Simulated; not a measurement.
# O4Na2Mn2, r2SCAN: a self-consistent calculation at fixed positions

Program: an electronic-structure code (development build), plane waves with its own PAW datasets. The cell is a slab in vacuum. It was generated, and needn't be a real material.

## Input

Lengths are in Å, energies in eV and positions fractional. Keys for the starting density, mixing and convergence are left out.

```yaml
crystal:
  lattice:
    - [2.851374, 0.0, 0.0]
    - [0.008549, -4.740928, 0.0]
    - [0.0, 0.0, 21.68755901]
  atoms:
    - { symbol: O, position: [0.266962, 0.766992, 0.40466012] }
    - { symbol: O, position: [0.675153, 0.241035, 0.60048355] }
    - { symbol: Na, position: [0.222765, 0.225796, 0.39192977] }
    - { symbol: Na, position: [0.766809, 0.729544, 0.60807023] }
    - { symbol: O, position: [0.277411, 0.797315, 0.52566691] }
    - { symbol: O, position: [0.756436, 0.24773, 0.48200736] }
    - { symbol: Mn, position: [0.257397, 0.228495, 0.5351966] }
    - { symbol: Mn, position: [0.755986, 0.747611, 0.46558996] }
kpoints:
  mp_grid: { grid: [6, 4, 1], shift: [0.5, 0.5, 0.0] }
magnetization:
  spin_polarized: false
scf:
  occupations: { method: fermi_dirac }
  lower_state_search: "off"
hamiltonian:
  pseudopotentials: { kind: paw }
  xc: r2scan
efield:
  axis: 3
  dipole_correction: true
basis:
  ecutwfc: 500
```

## Result

- Free energy: -13058.1938 eV per cell, -1632.2742 eV per atom (its zero depends on the PAW datasets)
- Energy extrapolated to zero smearing: -13058.0214 eV per cell
- Valence electrons: 72
- k-points at the start of the run: 12
- Spin: not polarised

Electrons near each atom are the smooth valence density's integral over a sphere (radii in Å: O 0.95, Na 1.40, Mn 1.40). The spheres may overlap, only waves up to 11 Å⁻¹ are summed, and the values aren't ionic charges.

| Atom | Electrons |
|---|---|
| O 1 | 5.66 |
| O 2 | 5.63 |
| Na 3 | 8.38 |
| Na 4 | 8.40 |
| O 5 | 5.73 |
| O 6 | 5.77 |
| Mn 7 | 15.53 |
| Mn 8 | 15.07 |

Long-wave Fourier components of the smooth valence density, as the integral over the cell of the density times exp(-iG·r), in electrons:

| h k l | d, Å | Re | Im |
|---|---|---|---|
| 0 0 1 | 21.688 | -64.5 | 0.52 |
| 0 0 2 | 10.844 | 45.3 | -0.81 |
| 0 0 3 | 7.229 | -21.9 | 0.77 |
| 0 0 4 | 5.422 | 2.92 | -0.50 |
| 0 1 0 | 4.741 | 4.27 | -0.06 |
| 0 1 1 | 4.632 | -2.94 | -0.83 |
| 0 1 -1 | 4.632 | -5.01 | 0.80 |
| 0 1 2 | 4.344 | -0.11 | 1.18 |
| 0 1 -2 | 4.344 | 6.52 | -0.86 |
| 0 0 5 | 4.338 | 6.08 | 0.26 |
| 0 1 3 | 3.965 | 5.12 | -0.51 |
| 0 1 -3 | 3.965 | -9.54 | 0.12 |
| 0 0 6 | 3.615 | -4.70 | -0.24 |
| 0 1 4 | 3.569 | -11.1 | -1.18 |

This state isn't known to be the ground state. Spin polarisation was switched off, and a magnetic state may lie much lower.
